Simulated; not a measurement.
# Rb2Br6W, r2SCAN: a self-consistent calculation at fixed positions

Program: an electronic-structure code (development build), plane waves with its own PAW datasets. The cell is strained, with displaced atoms. It was generated, and needn't be a real material.

## Input

Lengths are in Å, energies in eV and positions fractional. Keys for the starting density, mixing and convergence are left out.

```yaml
crystal:
  lattice:
    - [-0.074445, 5.306379, 5.253968]
    - [5.24245, 0.039906, 5.139617]
    - [5.287294, 5.236872, -0.004938]
  atoms:
    - { symbol: Rb, position: [0.274705, 0.264328, 0.243347] }
    - { symbol: Rb, position: [0.747684, 0.772743, 0.740293] }
    - { symbol: Br, position: [0.763038, 0.269257, 0.20274] }
    - { symbol: Br, position: [0.231078, 0.773299, 0.22348] }
    - { symbol: Br, position: [0.304285, 0.717, 0.734588] }
    - { symbol: Br, position: [0.742927, 0.236935, 0.792704] }
    - { symbol: Br, position: [0.2386, 0.228569, 0.761714] }
    - { symbol: Br, position: [0.795803, 0.752676, 0.259537] }
    - { symbol: W, position: [0.984914, 0.987937, 0.012685] }
kpoints:
  mp_grid: { grid: [3, 3, 3], shift: [0.0, 0.0, 0.0] }
magnetization:
  spin_polarized: false
scf:
  occupations: { method: methfessel_paxton, width: 0.0404 }
  lower_state_search: "off"
hamiltonian:
  pseudopotentials: { kind: paw }
  xc: r2scan
basis:
  ecutwfc: 500
```

## Result

- Free energy: -33719.6510 eV per cell, -3746.6279 eV per atom (its zero depends on the PAW datasets)
- Energy extrapolated to zero smearing: -33719.6507 eV per cell
- Valence electrons: 74
- k-points at the start of the run: 14
- Spin: not polarised

Electrons near each atom are the smooth valence density's integral over a sphere (radii in Å: Rb 1.40, Br 1.40, W 1.40). The spheres may overlap, only waves up to 11 Å⁻¹ are summed, and the values aren't ionic charges.

| Atom | Electrons |
|---|---|
| Rb 1 | 7.44 |
| Rb 2 | 7.44 |
| Br 3 | 6.16 |
| Br 4 | 6.23 |
| Br 5 | 6.06 |
| Br 6 | 6.21 |
| Br 7 | 6.15 |
| Br 8 | 6.36 |
| W 9 | 12.55 |

Long-wave Fourier components of the smooth valence density, as its integral over the cell times exp(-iG·r), in electrons:

| h k l | d, Å | Re | Im |
|---|---|---|---|
| 1 0 0 | 6.162 | 11.4 | 1.10 |
| 0 0 1 | 6.054 | 15.0 | -0.67 |
| 1 1 1 | 6.048 | 17.6 | 0.54 |
| 0 1 0 | 5.985 | 12.2 | 0.71 |
| 0 1 1 | 5.301 | 8.37 | -2.68 |
| 1 0 1 | 5.251 | 8.10 | -1.85 |
| 1 1 0 | 5.197 | 8.61 | 3.57 |
| 1 0 -1 | 3.754 | 11.8 | 4.90 |
| 1 -1 0 | 3.740 | 11.8 | 0.45 |
| 2 1 1 | 3.733 | 11.7 | -0.93 |
| 1 1 2 | 3.721 | 11.7 | -3.54 |
| 1 2 1 | 3.670 | 11.3 | -1.50 |
| 0 1 -1 | 3.656 | 11.2 | -2.57 |
| 1 -1 -1 | 3.219 | 10.2 | 0.15 |

This state isn't known to be the ground state.
